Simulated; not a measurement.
# Pb4Br3Al8Cl, PBE: a self-consistent calculation at fixed positions

Program: an electronic-structure code (development build), plane waves with its own PAW datasets. The cell is a known structure type with other elements put in, then strained and with its atoms displaced. It was generated, and needn't be a real material.

## Input

Lengths are in Å, energies in eV and positions fractional. Keys for the starting density, mixing and convergence are left out.

```yaml
crystal:
  lattice:
    - [4.375845, 0.002961, -0.008208]
    - [0.002961, 4.364617, -0.001004]
    - [-0.032057, -0.003921, 17.088306]
  atoms:
    - { symbol: Pb, position: [0.991204, 0.002015, 0.999298] }
    - { symbol: Pb, position: [0.013297, 0.989144, 0.243272] }
    - { symbol: Pb, position: [0.005448, 0.024153, 0.49429] }
    - { symbol: Pb, position: [0.00951, 0.003341, 0.747666] }
    - { symbol: Br, position: [0.498377, 0.482811, 0.358237] }
    - { symbol: Br, position: [0.522351, 0.488976, 0.626198] }
    - { symbol: Br, position: [0.526945, 0.539269, 0.872925] }
    - { symbol: Al, position: [0.498538, 0.024875, 0.344951] }
    - { symbol: Al, position: [0.023162, 0.463554, 0.333422] }
    - { symbol: Al, position: [0.502171, 0.521293, 0.475931] }
    - { symbol: Al, position: [0.50053, 0.034848, 0.60894] }
    - { symbol: Al, position: [0.004872, 0.515998, 0.60779] }
    - { symbol: Al, position: [0.508113, 0.493133, 0.748078] }
    - { symbol: Al, position: [0.478798, 0.001044, 0.913289] }
    - { symbol: Al, position: [0.031685, 0.465348, 0.925062] }
    - { symbol: Cl, position: [0.512812, 0.472735, 0.120725] }
kpoints:
  mp_grid: { grid: [4, 4, 1], shift: [0.5, 0.5, 0.5] }
magnetization:
  spin_polarized: false
scf:
  occupations: { method: gaussian, width: 0.0156 }
  lower_state_search: "off"
hamiltonian:
  pseudopotentials: { kind: paw }
  xc: pbe
basis:
  ecutwfc: 420
```

## Result

- Free energy: -61332.3526 eV per cell, -3833.2720 eV per atom (its zero depends on the PAW datasets)
- Energy extrapolated to zero smearing: -61332.3519 eV per cell
- Valence electrons: 108
- k-points at the start of the run: 8
- Spin: not polarised

Electrons near each atom are the smooth valence density's integral over a sphere (radii in Å: Pb 1.40, Br 1.40, Al 1.40, Cl 1.28). The spheres may overlap, only waves up to 11 Å⁻¹ are summed, and the values aren't ionic charges.

| Atom | Electrons |
|---|---|
| Pb 1 | 12.32 |
| Pb 2 | 12.15 |
| Pb 3 | 12.15 |
| Pb 4 | 12.09 |
| Br 5 | 7.06 |
| Br 6 | 7.14 |
| Br 7 | 6.74 |
| Al 8 | 2.82 |
| Al 9 | 2.72 |
| Al 10 | 2.62 |
| Al 11 | 2.76 |
| Al 12 | 2.62 |
| Al 13 | 2.74 |
| Al 14 | 2.62 |
| Al 15 | 2.51 |
| Cl 16 | 6.09 |

Long-wave Fourier components of the smooth valence density, as its integral over the cell times exp(-iG·r), in electrons:

| h k l | d, Å | Re | Im |
|---|---|---|---|
| 0 0 1 | 17.088 | -4.20 | 3.17 |
| 0 0 2 | 8.544 | 0.16 | 3.40 |
| 0 0 3 | 5.696 | 3.96 | 3.09 |
| 1 0 0 | 4.376 | 19.4 | -0.15 |
| 0 1 0 | 4.365 | 19.6 | -2.68 |
| 0 0 4 | 4.272 | 19.0 | 1.50 |
| 1 0 -1 | 4.243 | 1.71 | 1.75 |
| 1 0 1 | 4.235 | -0.20 | 0.26 |
| 0 1 -1 | 4.229 | 1.54 | 2.47 |
| 0 1 1 | 4.228 | 0.00 | 1.51 |
| 1 0 -2 | 3.901 | 0.08 | 1.16 |
| 1 0 2 | 3.889 | 1.49 | 1.61 |
| 0 1 -2 | 3.888 | 1.75 | -2.50 |
| 0 1 2 | 3.886 | -0.38 | -1.01 |

This state isn't known to be the ground state.
